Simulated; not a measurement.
# Ni4Ga4, r2SCAN: a self-consistent calculation at fixed positions

Program: an electronic-structure code (development build), plane waves with its own PAW datasets. The cell is strained, with displaced atoms. It was generated, and needn't be a real material.

## Input

Lengths are in Å, energies in eV and positions fractional. Keys for the starting density, mixing and convergence are left out.

```yaml
crystal:
  lattice:
    - [5.81709, 2.964348, 0.049827]
    - [0.057894, 5.812908, -0.021901]
    - [0.030388, -0.01095, 2.821332]
  atoms:
    - { symbol: Ni, position: [0.258453, 0.086292, 0.520067] }
    - { symbol: Ni, position: [0.256254, 0.63205, 0.467842] }
    - { symbol: Ni, position: [0.725502, 0.369187, 0.465645] }
    - { symbol: Ni, position: [0.762935, 0.875753, 0.527796] }
    - { symbol: Ga, position: [0.987004, 0.02616, 0.93418] }
    - { symbol: Ga, position: [0.016904, 0.48905, 0.030208] }
    - { symbol: Ga, position: [0.489546, 0.258213, 0.996819] }
    - { symbol: Ga, position: [0.472033, 0.78482, 0.973319] }
kpoints:
  mp_grid: { grid: [3, 4, 6], shift: [0.0, 0.0, 0.0] }
magnetization:
  spin_polarized: false
scf:
  occupations: { method: fermi_dirac }
  lower_state_search: "off"
hamiltonian:
  pseudopotentials: { kind: paw }
  xc: r2scan
basis:
  ecutwfc: 500
```

## Result

- Free energy: -38544.1521 eV per cell, -4818.0190 eV per atom (its zero depends on the PAW datasets)
- Energy extrapolated to zero smearing: -38544.0928 eV per cell
- Valence electrons: 124
- k-points at the start of the run: 38
- Spin: not polarised

Electrons near each atom are the smooth valence density's integral over a sphere (radii in Å: Ni 1.38, Ga 1.40). The spheres may overlap, only waves up to 11 Å⁻¹ are summed, and the values aren't ionic charges.

| Atom | Electrons |
|---|---|
| Ni 1 | 18.34 |
| Ni 2 | 18.02 |
| Ni 3 | 17.94 |
| Ni 4 | 17.88 |
| Ga 5 | 12.57 |
| Ga 6 | 12.32 |
| Ga 7 | 12.47 |
| Ga 8 | 12.72 |

Long-wave Fourier components of the smooth valence density, as its integral over the cell times exp(-iG·r), in electrons:

| h k l | d, Å | Re | Im |
|---|---|---|---|
| 1 0 0 | 5.786 | -2.64 | -3.28 |
| 1 1 0 | 5.236 | 5.66 | -0.14 |
| 0 1 0 | 5.152 | 5.19 | 0.28 |
| 2 1 0 | 3.244 | -8.53 | 3.30 |
| 1 -1 0 | 3.185 | -4.10 | -1.15 |
| 1 2 0 | 2.906 | -16.9 | -10.4 |
| 2 0 0 | 2.893 | -18.1 | 4.45 |
| 0 0 1 | 2.821 | -18.1 | 2.02 |
| 2 2 0 | 2.618 | -0.19 | -1.49 |
| 0 2 0 | 2.576 | 4.31 | 4.32 |
| 1 0 1 | 2.557 | 0.73 | -1.06 |
| 1 0 -1 | 2.514 | 1.98 | -2.74 |
| 0 1 -1 | 2.492 | -0.52 | -15.8 |
| 1 1 1 | 2.486 | -4.25 | -2.01 |

This state isn't known to be the ground state.
